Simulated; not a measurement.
# AlIr, r2SCAN with spin-orbit coupling: a self-consistent calculation at fixed positions

Program: an electronic-structure code (development build), plane waves with its own PAW datasets. The cell is a known structure type with other elements put in, at an estimated volume. It was generated, and needn't be a real material.

## Input

Lengths are in Å, energies in eV and positions fractional. Keys for the starting density, mixing and convergence are left out.

```yaml
crystal:
  lattice:
    - [0.0, 2.349594, 2.349594]
    - [2.349594, 0.0, 2.349594]
    - [2.349594, 2.349594, 0.0]
  atoms:
    - { symbol: Al, position: [0.0, 0.0, 0.0] }
    - { symbol: Ir, position: [0.5, 0.5, 0.5] }
kpoints:
  mp_grid: { grid: [7, 7, 7], shift: [0.0, 0.0, 0.0] }
magnetization:
  noncollinear: true
  spin_orbit: true
scf:
  occupations: { method: fermi_dirac }
hamiltonian:
  pseudopotentials: { kind: paw_fr }
  xc: r2scan
basis:
  ecutwfc: 500
```

## Result

- Free energy: -12463.5255 eV per cell, -6231.7627 eV per atom (its zero depends on the PAW datasets)
- Energy extrapolated to zero smearing: -12463.5199 eV per cell
- Valence electrons: 20
- k-points at the start of the run: 20
- Spin: spinor wavefunctions, with every site's spin moment under 0.01 μB

Electrons near each atom are the smooth valence density's integral over a sphere (radii in Å: Al 1.40, Ir 1.40). The spheres may overlap, only waves up to 11 Å⁻¹ are summed, and the values aren't ionic charges.

| Atom | Electrons |
|---|---|
| Al 1 | 3.44 |
| Ir 2 | 16.57 |

Long-wave Fourier components of the smooth valence density, as its integral over the cell times exp(-iG·r), in electrons:

| h k l | d, Å | Re | Im |
|---|---|---|---|
| 0 0 1 | 2.713 | -8.71 | 0.00 |
| 0 1 0 | 2.713 | -8.71 | 0.00 |
| 1 0 0 | 2.713 | -8.71 | 0.00 |
| 1 1 1 | 2.713 | -8.71 | 0.00 |
| 0 1 1 | 2.350 | 7.48 | 0.00 |
| 1 0 1 | 2.350 | 7.48 | 0.00 |
| 1 1 0 | 2.350 | 7.48 | 0.00 |
| 1 2 1 | 1.661 | 3.65 | 0.00 |
| 2 1 1 | 1.661 | 3.65 | 0.00 |
| 0 1 -1 | 1.661 | 3.65 | 0.00 |
| 1 0 -1 | 1.661 | 3.65 | 0.00 |
| 1 1 2 | 1.661 | 3.65 | 0.00 |
| 1 -1 0 | 1.661 | 3.65 | 0.00 |
| 1 1 -1 | 1.417 | -2.52 | 0.00 |

This state isn't known to be the ground state.
